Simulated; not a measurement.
# C4O4, r2SCAN0: a self-consistent calculation at fixed positions

Program: an electronic-structure code (development build), plane waves with its own PAW datasets. The cell is strained, with displaced atoms. It was generated, and needn't be a real material.

## Input

Lengths are in Å, energies in eV and positions fractional. Keys for the starting density, mixing and convergence are left out.

```yaml
crystal:
  lattice:
    - [5.65125922, -0.10239306, -0.05512593]
    - [-0.10239306, 5.65276649, 0.01411641]
    - [-0.05512593, 0.01411641, 5.78958583]
  atoms:
    - { symbol: C, position: [0.9819717, 0.97650336, 0.95248845] }
    - { symbol: C, position: [0.54824741, 0.03977119, 0.44446568] }
    - { symbol: C, position: [0.43322273, 0.54685595, 0.02678004] }
    - { symbol: C, position: [0.05994538, 0.4677872, 0.55244114] }
    - { symbol: O, position: [0.07114261, 0.08248206, 0.08607932] }
    - { symbol: O, position: [0.48715559, 0.92379959, 0.57400994] }
    - { symbol: O, position: [0.56130072, 0.4441831, 0.91270622] }
    - { symbol: O, position: [0.92782779, 0.57093175, 0.44482723] }
kpoints:
  mp_grid: { grid: [2, 2, 2], shift: [0, 0, 0] }
magnetization:
  spin_polarized: false
scf:
  occupations: { method: fermi_dirac }
hamiltonian:
  pseudopotentials: { kind: paw }
  xc: r2scan0
basis:
  ecutwfc: 500
```

## Result

The hybrid ran on the mesh above. Its free energy and density were then corrected to a 3×3×3 mesh, by adding the change that an r2SCAN run showed between the two meshes.

- Free energy: -3270.7430 eV per cell, -408.8429 eV per atom (its zero depends on the PAW datasets)
- Valence electrons: 40
- k-points at the start of the run: 8
- Spin: not polarised

Electrons near each atom are the smooth valence density's integral over a sphere (radii in Å: C 1.06, O 0.95). The spheres may overlap, only waves up to 11 Å⁻¹ are summed, and the values aren't ionic charges.

| Atom | Electrons |
|---|---|
| C 1 | 4.99 |
| C 2 | 5.22 |
| C 3 | 4.54 |
| C 4 | 4.67 |
| O 5 | 6.12 |
| O 6 | 6.20 |
| O 7 | 5.97 |
| O 8 | 6.01 |

Long-wave Fourier components of the smooth valence density, as its integral over the cell times exp(-iG·r), in electrons:

| h k l | d, Å | Re | Im |
|---|---|---|---|
| 0 0 1 | 5.789 | -0.50 | 0.98 |
| 0 1 0 | 5.650 | -0.38 | 0.23 |
| 1 0 0 | 5.648 | -0.51 | 0.48 |
| 1 0 -1 | 4.082 | 1.24 | 2.82 |
| 1 -1 0 | 4.069 | 0.74 | -1.56 |
| 0 1 1 | 4.052 | -0.74 | -6.94 |
| 0 1 -1 | 4.034 | 0.85 | -3.50 |
| 1 0 1 | 4.004 | -0.44 | -7.97 |
| 1 1 0 | 3.924 | -1.06 | -3.76 |
| 1 -1 -1 | 3.356 | 21.9 | 0.24 |
| 1 -1 1 | 3.302 | 20.9 | -1.14 |
| 1 1 -1 | 3.264 | 22.9 | -2.79 |
| 1 1 1 | 3.233 | 21.6 | -0.83 |
| 0 0 2 | 2.894 | 16.3 | -0.12 |

This state isn't known to be the ground state.
